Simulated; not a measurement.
# NaO2Rh, a composed functional: a self-consistent calculation at fixed positions

Program: an electronic-structure code (development build), plane waves with its own PAW datasets. The cell is strained, with displaced atoms. It was generated, and needn't be a real material.

## Input

Lengths are in Å, energies in eV and positions fractional. Keys for the starting density, mixing and convergence are left out.

```yaml
crystal:
  lattice:
    - [3.012902, -0.029141, -0.037725]
    - [-1.531688, 2.721678, 0.083658]
    - [-0.046222, -1.679699, 5.066594]
  atoms:
    - { symbol: Na, position: [0.956326, 0.93205, 0.970861] }
    - { symbol: O, position: [0.158349, 0.439972, 0.679944] }
    - { symbol: O, position: [0.838238, 0.525962, 0.362771] }
    - { symbol: Rh, position: [0.45944, 0.074439, 0.501516], spin: 1.0 }
kpoints:
  mp_grid: { grid: [4, 4, 2], shift: [0, 0, 0] }
magnetization:
  spin_polarized: true
scf:
  occupations: { method: gaussian, width: 0.1437 }
hamiltonian:
  pseudopotentials: { kind: paw }
  xc: { preset: r2scan0, exx: 0.051 }
basis:
  ecutwfc: 500
```

## Result

The hybrid ran on the mesh above. Its free energy and density were then corrected to a 7×7×4 mesh, by adding the change that an r2SCAN run showed between the two meshes.

- Free energy: -9036.1079 eV per cell, -2259.0270 eV per atom (its zero depends on the PAW datasets)
- Valence electrons: 38
- k-points at the start of the run: 20
- Spin: collinear, with every site's spin moment under 0.01 μB

Electrons near each atom are the smooth valence density's integral over a sphere (radii in Å: Na 1.40, O 0.95, Rh 1.40). The spheres may overlap, only waves up to 11 Å⁻¹ are summed, and the values aren't ionic charges.

| Atom | Electrons |
|---|---|
| Na 1 | 8.48 |
| O 2 | 5.88 |
| O 3 | 6.12 |
| Rh 4 | 18.16 |

Long-wave Fourier components of the smooth valence density, as the integral over the cell of the density times exp(-iG·r), in electrons:

| h k l | d, Å | Re | Im |
|---|---|---|---|
| 0 0 1 | 5.104 | -12.3 | 2.39 |
| 0 1 -1 | 2.642 | -0.06 | 6.29 |
| 1 -1 0 | 2.633 | -3.24 | -6.94 |
| 0 1 0 | 2.589 | 6.26 | -2.50 |
| 1 0 0 | 2.575 | 1.25 | -0.64 |
| 0 0 2 | 2.552 | 11.5 | 2.96 |
| 1 -1 1 | 2.472 | 7.82 | 7.09 |
| 1 0 -1 | 2.470 | 7.06 | 1.81 |
| 1 -1 -1 | 2.227 | 17.9 | 3.62 |
| 0 1 -2 | 2.160 | 16.4 | -1.25 |
| 1 0 1 | 2.159 | 15.2 | 3.93 |
| 0 1 1 | 2.077 | 2.87 | 6.35 |
| 1 0 -2 | 1.985 | 1.94 | -1.46 |
| 1 -1 2 | 1.962 | 5.71 | -5.15 |

This state isn't known to be the ground state.
